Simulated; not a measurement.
# ThAu2In, r2SCAN: a self-consistent calculation at fixed positions

Program: an electronic-structure code (development build), plane waves with its own PAW datasets. The cell is strained, with displaced atoms. It was generated, and needn't be a real material.

## Input

Lengths are in Å, energies in eV and positions fractional. Keys for the starting density, mixing and convergence are left out.

```yaml
crystal:
  lattice:
    - [-0.051613, 3.590264, 3.62967]
    - [3.384134, -0.040867, 3.618923]
    - [3.475785, 3.67117, -0.132518]
  atoms:
    - { symbol: Th, position: [0.518033, 0.497813, 0.48959] }
    - { symbol: Au, position: [0.275388, 0.234249, 0.245631] }
    - { symbol: Au, position: [0.754367, 0.746318, 0.762693] }
    - { symbol: In, position: [0.007769, 0.008517, 0.006283] }
kpoints:
  mp_grid: { grid: [4, 5, 4], shift: [0.0, 0.5, 0.0] }
magnetization:
  spin_polarized: false
scf:
  occupations: { method: fermi_dirac, width: 0.0154 }
  lower_state_search: "off"
hamiltonian:
  pseudopotentials: { kind: paw }
  xc: r2scan
basis:
  ecutwfc: 500
```

## Result

- Free energy: -45186.1382 eV per cell, -11296.5345 eV per atom (its zero depends on the PAW datasets)
- Energy extrapolated to zero smearing: -45186.1377 eV per cell
- Valence electrons: 63
- k-points at the start of the run: 42
- Spin: not polarised

Electrons near each atom are the smooth valence density's integral over a sphere (radii in Å: Th 1.40, Au 1.40, In 1.40). The spheres may overlap, only waves up to 11 Å⁻¹ are summed, and the values aren't ionic charges.

| Atom | Electrons |
|---|---|
| Th 1 | 8.47 |
| Au 2 | 17.94 |
| Au 3 | 17.93 |
| In 4 | 11.43 |

Long-wave Fourier components of the smooth valence density, as its integral over the cell times exp(-iG·r), in electrons:

| h k l | d, Å | Re | Im |
|---|---|---|---|
| 0 0 1 | 4.267 | 4.76 | -0.86 |
| 1 0 0 | 4.146 | 1.36 | 0.43 |
| 0 1 0 | 4.121 | 4.36 | -0.52 |
| 1 1 1 | 4.066 | 2.49 | -1.09 |
| 1 1 0 | 3.687 | -13.2 | -0.56 |
| 1 0 1 | 3.650 | -13.0 | 2.24 |
| 0 1 1 | 3.454 | -12.9 | -1.31 |
| 0 1 -1 | 2.637 | 30.0 | 1.57 |
| 1 0 -1 | 2.572 | 28.9 | -1.86 |
| 2 1 1 | 2.552 | 28.4 | -4.60 |
| 1 1 2 | 2.521 | 28.1 | -2.73 |
| 1 -1 0 | 2.496 | 27.6 | -3.24 |
| 1 2 1 | 2.472 | 27.5 | -1.20 |
| 1 1 -1 | 2.256 | 2.47 | -0.04 |

This state isn't known to be the ground state.
